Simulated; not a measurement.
# Ga4Ge4Li4, PBE: a self-consistent calculation at fixed positions

Program: an electronic-structure code (development build), plane waves with its own PAW datasets. The cell is strained, with displaced atoms. It was generated, and needn't be a real material.

## Input

Lengths are in Å, energies in eV and positions fractional. Keys for the starting density, mixing and convergence are left out.

```yaml
crystal:
  lattice:
    - [6.174679, 3.667857, -0.019285]
    - [-1.984885, 3.540827, 0.047348]
    - [4.025654, 0.121089, 6.647968]
  atoms:
    - { symbol: Ga, position: [0.134303, 0.500592, 0.063111] }
    - { symbol: Ga, position: [0.636592, 0.035373, 0.052023] }
    - { symbol: Ga, position: [0.046716, 0.2833, 0.556452] }
    - { symbol: Ga, position: [0.546626, 0.800352, 0.558137] }
    - { symbol: Ge, position: [0.437382, 0.207504, 0.434494] }
    - { symbol: Ge, position: [0.932444, 0.695803, 0.424361] }
    - { symbol: Ge, position: [0.351319, 0.977766, 0.955978] }
    - { symbol: Ge, position: [0.857395, 0.482162, 0.949033] }
    - { symbol: Li, position: [0.381299, 0.598778, 0.242478] }
    - { symbol: Li, position: [0.865097, 0.148803, 0.258812] }
    - { symbol: Li, position: [0.123468, 0.824094, 0.732722] }
    - { symbol: Li, position: [0.632788, 0.379382, 0.73806] }
kpoints:
  mp_grid: { grid: [3, 5, 3], shift: [0.0, 0.0, 0.5] }
magnetization:
  spin_polarized: false
scf:
  occupations: { method: fermi_dirac }
  lower_state_search: "off"
hamiltonian:
  pseudopotentials: { kind: paw }
  xc: pbe
basis:
  ecutwfc: 420
```

## Result

- Free energy: -33133.1425 eV per cell, -2761.0952 eV per atom (its zero depends on the PAW datasets)
- Energy extrapolated to zero smearing: -33133.1222 eV per cell
- Valence electrons: 120
- k-points at the start of the run: 23
- Spin: not polarised

Electrons near each atom are the smooth valence density's integral over a sphere (radii in Å: Ga 1.40, Ge 1.40, Li 1.40). The spheres may overlap, only waves up to 11 Å⁻¹ are summed, and the values aren't ionic charges.

| Atom | Electrons |
|---|---|
| Ga 1 | 12.36 |
| Ga 2 | 12.30 |
| Ga 3 | 12.22 |
| Ga 4 | 12.24 |
| Ge 5 | 13.18 |
| Ge 6 | 13.21 |
| Ge 7 | 13.16 |
| Ge 8 | 13.16 |
| Li 9 | 2.87 |
| Li 10 | 2.90 |
| Li 11 | 2.78 |
| Li 12 | 2.76 |

Long-wave Fourier components of the smooth valence density, as the integral over the cell of the density times exp(-iG·r), in electrons:

| h k l | d, Å | Re | Im |
|---|---|---|---|
| 0 0 1 | 6.680 | 0.81 | -3.50 |
| 1 0 0 | 6.340 | 0.27 | 0.46 |
| 1 0 1 | 6.309 | -0.02 | -0.93 |
| 0 1 0 | 3.907 | -1.09 | -2.50 |
| 0 1 -1 | 3.857 | 0.77 | -2.01 |
| 1 0 -1 | 3.794 | 0.64 | 0.13 |
| 1 0 2 | 3.775 | -3.60 | 0.56 |
| 2 0 1 | 3.590 | -30.8 | -3.32 |
| 1 1 0 | 3.571 | -38.5 | -2.33 |
| 1 -1 1 | 3.495 | -29.2 | -1.78 |
| 0 0 2 | 3.340 | 51.1 | 1.43 |
| 1 1 1 | 3.172 | 23.2 | 1.80 |
| 2 0 0 | 3.170 | 21.5 | 5.06 |
| 2 0 2 | 3.154 | -27.5 | 2.45 |

This state isn't known to be the ground state.
